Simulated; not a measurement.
# Pd2Ga4Tm2, PBE: a self-consistent calculation at fixed positions

Program: an electronic-structure code (development build), plane waves with its own PAW datasets. The cell is strained, with displaced atoms. It was generated, and needn't be a real material.

## Input

Lengths are in Å, energies in eV and positions fractional. Keys for the starting density, mixing and convergence are left out.

```yaml
crystal:
  lattice:
    - [4.320841, 0.040227, -0.018699]
    - [2.114322, -4.918982, 0.019797]
    - [0.028233, 0.038402, -6.548689]
  atoms:
    - { symbol: Pd, position: [0.830999, 0.414165, 0.808508] }
    - { symbol: Pd, position: [0.207978, 0.573219, 0.283274] }
    - { symbol: Ga, position: [0.375224, 0.274754, 0.950563] }
    - { symbol: Ga, position: [0.636817, 0.744191, 0.414363] }
    - { symbol: Ga, position: [0.681357, 0.705991, 0.082998] }
    - { symbol: Ga, position: [0.347409, 0.257255, 0.533784] }
    - { symbol: Tm, position: [0.005786, 0.854012, 0.755286] }
    - { symbol: Tm, position: [0.875339, 0.2243, 0.271655] }
kpoints:
  mp_grid: { grid: [5, 4, 3], shift: [0.5, 0.5, 0.0] }
magnetization:
  spin_polarized: false
scf:
  occupations: { method: fermi_dirac }
  lower_state_search: "off"
hamiltonian:
  pseudopotentials: { kind: paw }
  xc: pbe
basis:
  ecutwfc: 420
```

## Result

- Free energy: -54903.2569 eV per cell, -6862.9071 eV per atom (its zero depends on the PAW datasets)
- Energy extrapolated to zero smearing: -54902.8690 eV per cell
- Valence electrons: 134
- k-points at the start of the run: 30
- Spin: not polarised

Electrons near each atom are the smooth valence density's integral over a sphere (radii in Å: Pd 1.40, Ga 1.40, Tm 1.40). The spheres may overlap, only waves up to 11 Å⁻¹ are summed, and the values aren't ionic charges.

| Atom | Electrons |
|---|---|
| Pd 1 | 17.63 |
| Pd 2 | 17.79 |
| Ga 3 | 12.32 |
| Ga 4 | 12.52 |
| Ga 5 | 12.66 |
| Ga 6 | 12.38 |
| Tm 7 | 20.96 |
| Tm 8 | 21.14 |

Long-wave Fourier components of the smooth valence density, as its integral over the cell times exp(-iG·r), in electrons:

| h k l | d, Å | Re | Im |
|---|---|---|---|
| 0 0 1 | 6.548 | 0.12 | -6.46 |
| 0 1 0 | 4.938 | -17.4 | -5.16 |
| 1 0 0 | 3.985 | 16.9 | 12.4 |
| 0 1 -1 | 3.965 | -1.17 | -11.0 |
| 1 1 0 | 3.931 | -0.59 | 4.00 |
| 0 1 1 | 3.921 | -8.65 | 9.34 |
| 1 0 1 | 3.424 | 3.18 | 17.2 |
| 1 0 -1 | 3.386 | -0.57 | -2.03 |
| 1 1 1 | 3.375 | -8.92 | -4.47 |
| 1 1 -1 | 3.366 | 8.72 | -2.60 |
| 0 0 2 | 3.274 | -27.3 | 20.8 |
| 0 1 -2 | 2.744 | -4.40 | 3.39 |
| 0 1 2 | 2.714 | 7.42 | -12.1 |
| 1 -1 0 | 2.642 | 12.8 | -0.38 |

This state isn't known to be the ground state.
